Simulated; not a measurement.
# SCuDySi2Co3, PBE +U: a self-consistent calculation at fixed positions

Program: an electronic-structure code (development build), plane waves with its own PAW datasets. The cell is a stack of two films. It was generated, and needn't be a real material.

## Input

Lengths are in Å, energies in eV and positions fractional. Keys for the starting density, mixing and convergence are left out.

```yaml
crystal:
  lattice:
    - [3.370919, -0.018102, 0.010231]
    - [-0.845911, -4.228785, 0.010997]
    - [0.025971, -0.027569, 8.612587]
  atoms:
    - { symbol: S, position: [0.284116, 0.935092, 0.059256] }
    - { symbol: Cu, position: [0.586127, 0.597435, 0.178606], spin: 1.0 }
    - { symbol: Dy, position: [0.013077, 0.010179, 0.421007], spin: -5.0 }
    - { symbol: Si, position: [0.01637, 0.996995, 0.880771] }
    - { symbol: Si, position: [0.022389, 0.512882, 0.651133] }
    - { symbol: Co, position: [0.512512, 0.244543, 0.768381], spin: 3.0 }
    - { symbol: Co, position: [0.52572, 0.50089, 0.422584], spin: -3.0 }
    - { symbol: Co, position: [0.508212, 0.749467, 0.761764], spin: 3.0 }
kpoints:
  mp_grid: { grid: [5, 4, 2], shift: [0.0, 0.5, 0.0] }
magnetization:
  spin_polarized: true
scf:
  occupations: { method: fermi_dirac }
hamiltonian:
  pseudopotentials: { kind: paw }
  xc: pbe
  hubbard:
    projectors: atomic
    sites:
      - { species: Cu, l: d, u: 4.85, j: 0.98 }
      - { species: Dy, l: f, u: 5.53, j: 0.41 }
basis:
  ecutwfc: 420
```

## Result

- Free energy: -34777.9184 eV per cell, -4347.2398 eV per atom (its zero depends on the PAW datasets)
- Energy extrapolated to zero smearing: -34777.8238 eV per cell
- Valence electrons: 104
- k-points at the start of the run: 20
- Spin: collinear
- Total spin moment of the cell: about -3.7 μB

Electrons near each atom are the smooth valence density's integral over a sphere (radii in Å: S 1.32, Cu 1.40, Dy 1.40, Si 1.40, Co 1.39). The spheres may overlap, only waves up to 11 Å⁻¹ are summed, and the values aren't ionic charges. The spin moments are the program's own, from other spheres that don't overlap.

| Atom | Electrons | Spin moment, μB |
|---|---|---|
| S 1 | 5.76 | 0.00 |
| Cu 2 | 18.71 | 0.00 |
| Dy 3 | 17.95 | -4.96 |
| Si 4 | 4.79 | -0.01 |
| Si 5 | 4.20 | -0.01 |
| Co 6 | 17.66 | 0.75 |
| Co 7 | 17.01 | 0.05 |
| Co 8 | 17.76 | 0.69 |

Long-wave Fourier components of the smooth valence density, as its integral over the cell times exp(-iG·r), in electrons:

| h k l | d, Å | Re | Im |
|---|---|---|---|
| 0 0 1 | 8.612 | -14.2 | 2.67 |
| 0 0 2 | 4.306 | -20.0 | 14.9 |
| 0 1 0 | 4.233 | -8.70 | 10.4 |
| 0 1 1 | 3.809 | 7.69 | 15.9 |
| 0 1 -1 | 3.789 | -8.63 | -5.13 |
| 1 0 0 | 3.309 | -37.1 | 7.23 |
| 1 0 1 | 3.096 | -3.26 | -12.3 |
| 1 0 -1 | 3.081 | -13.1 | 12.2 |
| 0 1 2 | 3.029 | 18.1 | 4.76 |
| 0 1 -2 | 3.009 | 0.11 | -14.9 |
| 1 -1 0 | 2.888 | 36.5 | -3.20 |
| 0 0 3 | 2.871 | -21.8 | -46.0 |
| 1 -1 1 | 2.740 | -15.8 | -24.1 |
| 1 -1 -1 | 2.737 | -14.2 | 23.9 |

This state isn't known to be the ground state. An open f shell has many self-consistent states, and a run often ends in a higher one.
